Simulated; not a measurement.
# WCu, r2SCAN: a self-consistent calculation at fixed positions

Program: an electronic-structure code (development build), plane waves with its own PAW datasets. The cell is a known structure type with other elements put in, at an estimated volume. It was generated, and needn't be a real material.

## Input

Lengths are in Å, energies in eV and positions fractional. Keys for the starting density, mixing and convergence are left out.

```yaml
crystal:
  lattice:
    - [3.087904, 0.0, 0.0]
    - [0.0, 3.087904, 0.0]
    - [0.0, 0.0, 3.087904]
  atoms:
    - { symbol: W, position: [0.5, 0.5, 0.5] }
    - { symbol: Cu, position: [0.0, 0.0, 0.0] }
kpoints:
  mp_grid: { grid: [6, 6, 6], shift: [0.5, 0.5, 0.5] }
magnetization:
  spin_polarized: false
scf:
  occupations: { method: fermi_dirac }
  lower_state_search: "off"
hamiltonian:
  pseudopotentials: { kind: paw }
  xc: r2scan
basis:
  ecutwfc: 500
```

## Result

- Free energy: -17027.1729 eV per cell, -8513.5864 eV per atom (its zero depends on the PAW datasets)
- Energy extrapolated to zero smearing: -17027.1479 eV per cell
- Valence electrons: 33
- k-points at the start of the run: 10
- Spin: not polarised

Electrons near each atom are the smooth valence density's integral over a sphere (radii in Å: W 1.40, Cu 1.40). The spheres may overlap, only waves up to 11 Å⁻¹ are summed, and the values aren't ionic charges.

| Atom | Electrons |
|---|---|
| W 1 | 12.13 |
| Cu 2 | 19.07 |

Long-wave Fourier components of the smooth valence density, as its integral over the cell times exp(-iG·r), in electrons:

| h k l | d, Å | Re | Im |
|---|---|---|---|
| 0 0 1 | 3.088 | 7.24 | 0.00 |
| 0 1 0 | 3.088 | 7.24 | 0.00 |
| 1 0 0 | 3.088 | 7.24 | 0.00 |
| 0 1 1 | 2.183 | 16.6 | 0.00 |
| 0 1 -1 | 2.183 | 16.6 | 0.00 |
| 1 0 1 | 2.183 | 16.6 | 0.00 |
| 1 0 -1 | 2.183 | 16.6 | 0.00 |
| 1 1 0 | 2.183 | 16.6 | 0.00 |
| 1 -1 0 | 2.183 | 16.6 | 0.00 |
| 1 1 1 | 1.783 | 7.23 | 0.00 |
| 1 1 -1 | 1.783 | 7.23 | 0.00 |
| 1 -1 1 | 1.783 | 7.23 | 0.00 |
| 1 -1 -1 | 1.783 | 7.23 | 0.00 |
| 0 0 2 | 1.544 | 11.0 | 0.00 |

This state isn't known to be the ground state.
